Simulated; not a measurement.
# Hg2S2Cu2, PBEsol: a self-consistent calculation at fixed positions

Program: an electronic-structure code (development build), plane waves with its own PAW datasets. The system is an isolated atom, molecule or cluster in a periodic box.

## Input

Lengths are in Å, energies in eV and positions fractional. Keys for the starting density, mixing and convergence are left out.

```yaml
crystal:
  lattice:
    - [17.155183, 0.0, 0.0]
    - [0.0, 17.155183, 0.0]
    - [0.0, 0.0, 17.155183]
  atoms:
    - { symbol: Hg, position: [0.5, 0.5, 0.5] }
    - { symbol: S, position: [0.441458387, 0.402718746, 0.417606585] }
    - { symbol: Cu, position: [0.310015896, 0.41318228, 0.453426212] }
    - { symbol: S, position: [0.534496219, 0.55552583, 0.624417365] }
    - { symbol: Cu, position: [0.522431039, 0.298280829, 0.453426212] }
    - { symbol: Hg, position: [0.475954606, 0.458244576, 0.70681078] }
kpoints:
  mp_grid: { grid: [1, 1, 1], shift: [0.0, 0.0, 0.0] }
magnetization:
  spin_polarized: false
scf:
  occupations: { method: gaussian, width: 0.1128 }
  lower_state_search: "off"
hamiltonian:
  pseudopotentials: { kind: paw }
  xc: pbesol
basis:
  ecutwfc: 420
```

## Result

- Free energy: -42276.0421 eV per cell, -7046.0070 eV per atom (its zero depends on the PAW datasets)
- Energy extrapolated to zero smearing: -42276.0213 eV per cell
- Valence electrons: 90
- k-points at the start of the run: 1
- Spin: not polarised

Electrons near each atom are the smooth valence density's integral over a sphere (radii in Å: Hg 1.40, S 1.32, Cu 1.40). The spheres may overlap, only waves up to 11 Å⁻¹ are summed, and the values aren't ionic charges.

| Atom | Electrons |
|---|---|
| Hg 1 | 18.59 |
| S 2 | 5.21 |
| Cu 3 | 18.05 |
| S 4 | 5.21 |
| Cu 5 | 18.05 |
| Hg 6 | 18.53 |

Long-wave Fourier components of the smooth valence density, as its integral over the cell times exp(-iG·r), in electrons:

| h k l | d, Å | Re | Im |
|---|---|---|---|
| 0 0 1 | 17.155 | -70.1 | 9.48 |
| 0 1 0 | 17.155 | -70.7 | -34.0 |
| 1 0 0 | 17.155 | -75.9 | -18.6 |
| 0 1 1 | 12.130 | 46.6 | 15.5 |
| 0 1 -1 | 12.130 | 58.9 | 42.3 |
| 1 0 1 | 12.130 | 53.9 | 3.17 |
| 1 0 -1 | 12.130 | 60.6 | 28.2 |
| 1 1 0 | 12.130 | 50.0 | 44.4 |
| 1 -1 0 | 12.130 | 67.8 | -9.92 |
| 1 1 1 | 9.905 | -27.3 | -19.9 |
| 1 1 -1 | 9.905 | -41.5 | -54.3 |
| 1 -1 1 | 9.905 | -50.9 | 22.4 |
| 1 -1 -1 | 9.905 | -48.5 | -6.42 |
| 0 0 2 | 8.578 | 35.6 | 9.52 |

This state isn't known to be the ground state.
